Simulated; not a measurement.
# H8CsLiRh2, PBE: a self-consistent calculation at fixed positions

Program: an electronic-structure code (development build), plane waves with its own PAW datasets. The cell is a crystal's, with a point defect. It was generated, and needn't be a real material.

## Input

Lengths are in Å, energies in eV and positions fractional. Keys for the starting density, mixing and convergence are left out.

```yaml
crystal:
  lattice:
    - [-7.456381, 0.008197, 0.003587]
    - [0.001901, -3.073709, 3.045263]
    - [-0.004844, 3.077138, 3.048701]
  atoms:
    - { symbol: H, position: [0.749999, 0.190869, 0.751559] }
    - { symbol: H, position: [0.247825, 0.749645, 0.194565] }
    - { symbol: Cs, position: [0.001681, 0.000753, 0.001568] }
    - { symbol: Li, position: [0.498742, 0.003033, 0.003693] }
    - { symbol: Rh, position: [0.75347, 0.012405, 0.483135] }
    - { symbol: Rh, position: [0.252641, 0.483908, 0.017733] }
    - { symbol: H, position: [0.902063, 0.824921, 0.476025] }
    - { symbol: H, position: [0.093853, 0.470673, 0.822025] }
    - { symbol: H, position: [0.597794, 0.817371, 0.473686] }
    - { symbol: H, position: [0.396567, 0.475929, 0.81958] }
    - { symbol: H, position: [0.745942, 0.239903, 0.239857] }
    - { symbol: H, position: [0.25183, 0.255971, 0.240988] }
kpoints:
  mp_grid: { grid: [3, 4, 4], shift: [0.0, 0.0, 0.5] }
magnetization:
  spin_polarized: false
scf:
  occupations: { method: fermi_dirac }
  lower_state_search: "off"
hamiltonian:
  pseudopotentials: { kind: paw }
  xc: pbe
basis:
  ecutwfc: 420
```

## Result

- Free energy: -18798.2236 eV per cell, -1566.5186 eV per atom (its zero depends on the PAW datasets)
- Energy extrapolated to zero smearing: -18798.1742 eV per cell
- Valence electrons: 54
- k-points at the start of the run: 24
- Spin: not polarised

Electrons near each atom are the smooth valence density's integral over a sphere (radii in Å: H 0.66, Cs 1.40, Li 1.40, Rh 1.40). The spheres may overlap, only waves up to 11 Å⁻¹ are summed, and the values aren't ionic charges.

| Atom | Electrons |
|---|---|
| H 1 | 0.87 |
| H 2 | 0.89 |
| Cs 3 | 6.90 |
| Li 4 | 2.55 |
| Rh 5 | 17.37 |
| Rh 6 | 17.42 |
| H 7 | 0.90 |
| H 8 | 0.81 |
| H 9 | 0.79 |
| H 10 | 0.87 |
| H 11 | 0.80 |
| H 12 | 0.87 |

Long-wave Fourier components of the smooth valence density, as its integral over the cell times exp(-iG·r), in electrons:

| h k l | d, Å | Re | Im |
|---|---|---|---|
| 1 0 0 | 7.456 | 4.73 | -0.10 |
| 0 0 1 | 4.332 | 6.69 | -3.38 |
| 0 1 0 | 4.327 | 6.62 | -2.84 |
| 1 0 1 | 3.749 | 1.18 | -26.3 |
| 1 -1 0 | 3.744 | 2.49 | 26.4 |
| 1 0 -1 | 3.742 | 2.44 | -26.4 |
| 1 1 0 | 3.741 | 2.99 | 26.4 |
| 2 0 0 | 3.728 | -20.7 | 0.87 |
| 0 1 -1 | 3.075 | -17.8 | -0.39 |
| 0 1 1 | 3.047 | -17.5 | -2.61 |
| 1 -1 1 | 2.845 | 3.05 | -0.18 |
| 1 1 -1 | 2.841 | -1.62 | 0.03 |
| 2 0 1 | 2.829 | 3.86 | 3.46 |
| 2 -1 0 | 2.825 | 3.80 | -3.17 |

This state isn't known to be the ground state.
